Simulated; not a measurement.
# S4Tl3Ta, PBE: a self-consistent calculation at fixed positions

Program: an electronic-structure code (development build), plane waves with its own PAW datasets. The cell is strained, with displaced atoms. It was generated, and needn't be a real material.

## Input

Lengths are in Å, energies in eV and positions fractional. Keys for the starting density, mixing and convergence are left out.

```yaml
crystal:
  lattice:
    - [-3.870723, 3.872865, 3.90304]
    - [3.863605, -3.852827, 3.875885]
    - [3.889523, 3.871627, -3.883002]
  atoms:
    - { symbol: S, position: [0.353204, 0.357176, 0.35014] }
    - { symbol: S, position: [0.653695, 0.015594, 0.003536] }
    - { symbol: S, position: [0.005086, 0.004753, 0.656592] }
    - { symbol: S, position: [0.993156, 0.635328, 0.991997] }
    - { symbol: Tl, position: [0.990717, 0.510281, 0.499324] }
    - { symbol: Tl, position: [0.500709, 0.00577, 0.503913] }
    - { symbol: Tl, position: [0.507999, 0.504426, 0.0175] }
    - { symbol: Ta, position: [0.023266, 0.998375, 0.019891] }
kpoints:
  mp_grid: { grid: [3, 4, 4], shift: [0.0, 0.0, 0.0] }
magnetization:
  spin_polarized: false
scf:
  occupations: { method: fermi_dirac }
  lower_state_search: "off"
hamiltonian:
  pseudopotentials: { kind: paw }
  xc: pbe
basis:
  ecutwfc: 420
```

## Result

- Free energy: -47877.9768 eV per cell, -5984.7471 eV per atom (its zero depends on the PAW datasets)
- Energy extrapolated to zero smearing: -47877.9767 eV per cell
- Valence electrons: 76
- k-points at the start of the run: 26
- Spin: not polarised

Electrons near each atom are the smooth valence density's integral over a sphere (radii in Å: S 1.32, Tl 1.40, Ta 1.40). The spheres may overlap, only waves up to 11 Å⁻¹ are summed, and the values aren't ionic charges.

| Atom | Electrons |
|---|---|
| S 1 | 5.33 |
| S 2 | 5.20 |
| S 3 | 5.24 |
| S 4 | 5.32 |
| Tl 5 | 11.15 |
| Tl 6 | 11.14 |
| Tl 7 | 11.14 |
| Ta 8 | 11.19 |

Long-wave Fourier components of the smooth valence density, as the integral over the cell of the density times exp(-iG·r), in electrons:

| h k l | d, Å | Re | Im |
|---|---|---|---|
| 1 0 0 | 5.503 | 3.61 | -0.11 |
| 1 0 -1 | 5.496 | 3.76 | -1.33 |
| 0 0 1 | 5.492 | 3.75 | -1.94 |
| 0 1 0 | 5.486 | 3.21 | -0.07 |
| 0 1 -1 | 5.474 | 3.52 | -0.82 |
| 1 -1 0 | 5.466 | 3.17 | -3.35 |
| 1 1 -1 | 3.889 | 25.3 | 0.13 |
| 1 -1 -1 | 3.877 | 24.8 | 1.86 |
| 1 -1 1 | 3.872 | 25.0 | -2.30 |
| 1 1 0 | 3.178 | -1.86 | 6.13 |
| 2 0 -1 | 3.176 | -2.15 | -9.29 |
| 1 0 1 | 3.174 | -1.70 | 6.60 |
| 0 1 1 | 3.172 | -1.98 | 7.26 |
| 1 0 -2 | 3.171 | -1.94 | 6.76 |

This state isn't known to be the ground state.
